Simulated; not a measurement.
# O6B2Cs2Hf4, PBE: a self-consistent calculation at fixed positions

Program: an electronic-structure code (development build), plane waves with its own PAW datasets. The cell is a crystal's, with a point defect. It was generated, and needn't be a real material.

## Input

Lengths are in Å, energies in eV and positions fractional. Keys for the starting density, mixing and convergence are left out.

```yaml
crystal:
  lattice:
    - [6.125024, -0.114899, 0.004608]
    - [-0.106339, 5.657417, 0.000246]
    - [0.004121, 0.000237, 5.692302]
  atoms:
    - { symbol: O, position: [0.261089, 0.942638, 0.674576] }
    - { symbol: O, position: [0.259028, 0.562468, 0.677793] }
    - { symbol: O, position: [0.753586, 0.077194, 0.352783] }
    - { symbol: O, position: [0.755688, 0.483659, 0.33839] }
    - { symbol: B, position: [0.245912, 0.75519, 0.777308] }
    - { symbol: O, position: [0.753419, 0.236169, 0.23743] }
    - { symbol: O, position: [0.240094, 0.738936, 0.026534] }
    - { symbol: B, position: [0.747601, 0.243582, 0.978677] }
    - { symbol: Cs, position: [0.759438, 0.747507, 0.88223] }
    - { symbol: Cs, position: [0.246107, 0.262743, 0.159941] }
    - { symbol: Hf, position: [0.483234, 0.770985, 0.364199] }
    - { symbol: Hf, position: [0.017226, 0.748315, 0.371087] }
    - { symbol: Hf, position: [0.965727, 0.220085, 0.646702] }
    - { symbol: Hf, position: [0.517416, 0.239599, 0.63153] }
kpoints:
  mp_grid: { grid: [3, 3, 3], shift: [0.0, 0.5, 0.0] }
magnetization:
  spin_polarized: false
scf:
  occupations: { method: fermi_dirac }
  lower_state_search: "off"
hamiltonian:
  pseudopotentials: { kind: paw }
  xc: pbe
basis:
  ecutwfc: 420
```

## Result

- Free energy: -77925.0375 eV per cell, -5566.0741 eV per atom (its zero depends on the PAW datasets)
- Energy extrapolated to zero smearing: -77924.8901 eV per cell
- Valence electrons: 164
- k-points at the start of the run: 14
- Spin: not polarised

Electrons near each atom are the smooth valence density's integral over a sphere (radii in Å: O 0.95, B 1.15, Cs 1.40, Hf 1.40). The spheres may overlap, only waves up to 11 Å⁻¹ are summed, and the values aren't ionic charges.

| Atom | Electrons |
|---|---|
| O 1 | 6.05 |
| O 2 | 5.99 |
| O 3 | 6.58 |
| O 4 | 5.73 |
| B 5 | 6.79 |
| O 6 | 6.79 |
| O 7 | 5.81 |
| B 8 | 3.29 |
| Cs 9 | 6.86 |
| Cs 10 | 6.83 |
| Hf 11 | 24.10 |
| Hf 12 | 24.15 |
| Hf 13 | 24.23 |
| Hf 14 | 24.20 |

Long-wave Fourier components of the smooth valence density, as its integral over the cell times exp(-iG·r), in electrons:

| h k l | d, Å | Re | Im |
|---|---|---|---|
| 1 0 0 | 6.122 | 0.28 | 2.66 |
| 0 0 1 | 5.692 | -54.1 | -2.51 |
| 0 1 0 | 5.654 | 7.58 | 1.17 |
| 1 -1 0 | 4.234 | -22.6 | 0.20 |
| 1 0 1 | 4.172 | 8.64 | -3.64 |
| 1 0 -1 | 4.166 | -5.14 | -5.13 |
| 1 1 0 | 4.078 | 21.1 | 2.21 |
| 0 1 1 | 4.012 | 37.3 | 5.31 |
| 0 1 -1 | 4.011 | -48.3 | -0.66 |
| 1 -1 1 | 3.399 | 6.77 | 5.93 |
| 1 -1 -1 | 3.396 | 8.67 | -1.81 |
| 1 1 1 | 3.317 | -7.27 | 2.08 |
| 1 1 -1 | 3.313 | -5.57 | -5.41 |
| 2 0 0 | 3.061 | 32.3 | 4.88 |

This state isn't known to be the ground state.
